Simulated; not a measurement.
# B4Ir6Er2, BLYP: a self-consistent calculation at fixed positions

Program: an electronic-structure code (development build), plane waves with its own PAW datasets. The cell matches entry 1510668 of the Crystallography Open Database, at 1.015 times its volume per atom.

## Input

Lengths are in Å, energies in eV and positions fractional. Keys for the starting density, mixing and convergence are left out.

```yaml
crystal:
  lattice:
    - [2.71781734, 4.71259176, 0.0]
    - [2.71781734, -4.71259176, 0.0]
    - [0.13051955, 0.0, -6.23117283]
  symmetry: { detect: false, time_reversal: true }
  atoms:
    - { symbol: B, position: [0.333, 0.667, 0.0] }
    - { symbol: B, position: [0.333, 0.667, 0.5] }
    - { symbol: B, position: [0.667, 0.333, 0.0] }
    - { symbol: B, position: [0.667, 0.333, 0.5] }
    - { symbol: Ir, position: [0.5, 0.0, 0.25], spin: 1.0 }
    - { symbol: Ir, position: [0.5, 0.0, 0.75], spin: 1.0 }
    - { symbol: Ir, position: [0.0, 0.5, 0.25], spin: 1.0 }
    - { symbol: Ir, position: [0.0, 0.5, 0.75], spin: 1.0 }
    - { symbol: Ir, position: [0.5, 0.5, 0.25], spin: 1.0 }
    - { symbol: Ir, position: [0.5, 0.5, 0.75], spin: 1.0 }
    - { symbol: Er, position: [0.0, 0.0, 0.0], spin: 3.0 }
    - { symbol: Er, position: [0.0, 0.0, 0.5], spin: 3.0 }
kpoints:
  mp_grid: { grid: [4, 4, 3], shift: [0.5, 0.5, 0.0] }
magnetization:
  spin_polarized: true
scf:
  occupations: { method: fermi_dirac }
  lower_state_search: standard
hamiltonian:
  pseudopotentials: { kind: paw }
  xc: blyp
basis:
  ecutwfc: 420
```

## Result

- Free energy: -96616.3253 eV per cell, -8051.3604 eV per atom (its zero depends on the PAW datasets)
- Energy extrapolated to zero smearing: -96616.1676 eV per cell
- Valence electrons: 158
- k-points at the start of the run: 24
- Spin: collinear
- Total spin moment of the cell: about 0.0 μB

Electrons near each atom are the smooth valence density's integral over a sphere (radii in Å: B 1.15, Ir 1.40, Er 1.40). The spheres may overlap, only waves up to 11 Å⁻¹ are summed, and the values aren't ionic charges. The spin moments are the program's own, from other spheres that don't overlap.

| Atom | Electrons | Spin moment, μB |
|---|---|---|
| B 1 | 3.21 | 0.00 |
| B 2 | 3.21 | 0.00 |
| B 3 | 3.21 | 0.00 |
| B 4 | 3.21 | 0.00 |
| Ir 5 | 16.38 | 0.00 |
| Ir 6 | 16.38 | 0.00 |
| Ir 7 | 16.38 | 0.00 |
| Ir 8 | 16.38 | 0.00 |
| Ir 9 | 16.37 | 0.00 |
| Ir 10 | 16.37 | 0.00 |
| Er 11 | 20.02 | -2.61 |
| Er 12 | 20.02 | 2.61 |

Long-wave Fourier components of the smooth valence density, as its integral over the cell times exp(-iG·r), in electrons:

| h k l | d, Å | Re | Im |
|---|---|---|---|
| 1 -1 0 | 4.713 | 4.73 | 0.00 |
| 0 1 0 | 4.708 | 4.79 | 0.00 |
| 1 0 0 | 4.708 | 4.79 | 0.00 |
| 0 0 2 | 3.116 | -26.4 | 0.00 |
| 1 -2 0 | 2.720 | 13.3 | 0.00 |
| 2 -1 0 | 2.720 | 13.3 | 0.00 |
| 1 1 0 | 2.717 | 13.3 | 0.00 |
| 0 1 2 | 2.620 | 41.3 | 0.00 |
| 1 0 2 | 2.620 | 41.3 | 0.00 |
| 1 -1 2 | 2.599 | 40.9 | 0.00 |
| 1 -1 -2 | 2.599 | 40.9 | 0.00 |
| 0 1 -2 | 2.577 | 40.6 | 0.00 |
| 1 0 -2 | 2.577 | 40.6 | 0.00 |
| 2 -2 0 | 2.356 | 66.9 | 0.00 |

This state isn't known to be the ground state. An open f shell has many self-consistent states, and a run often ends in a higher one.
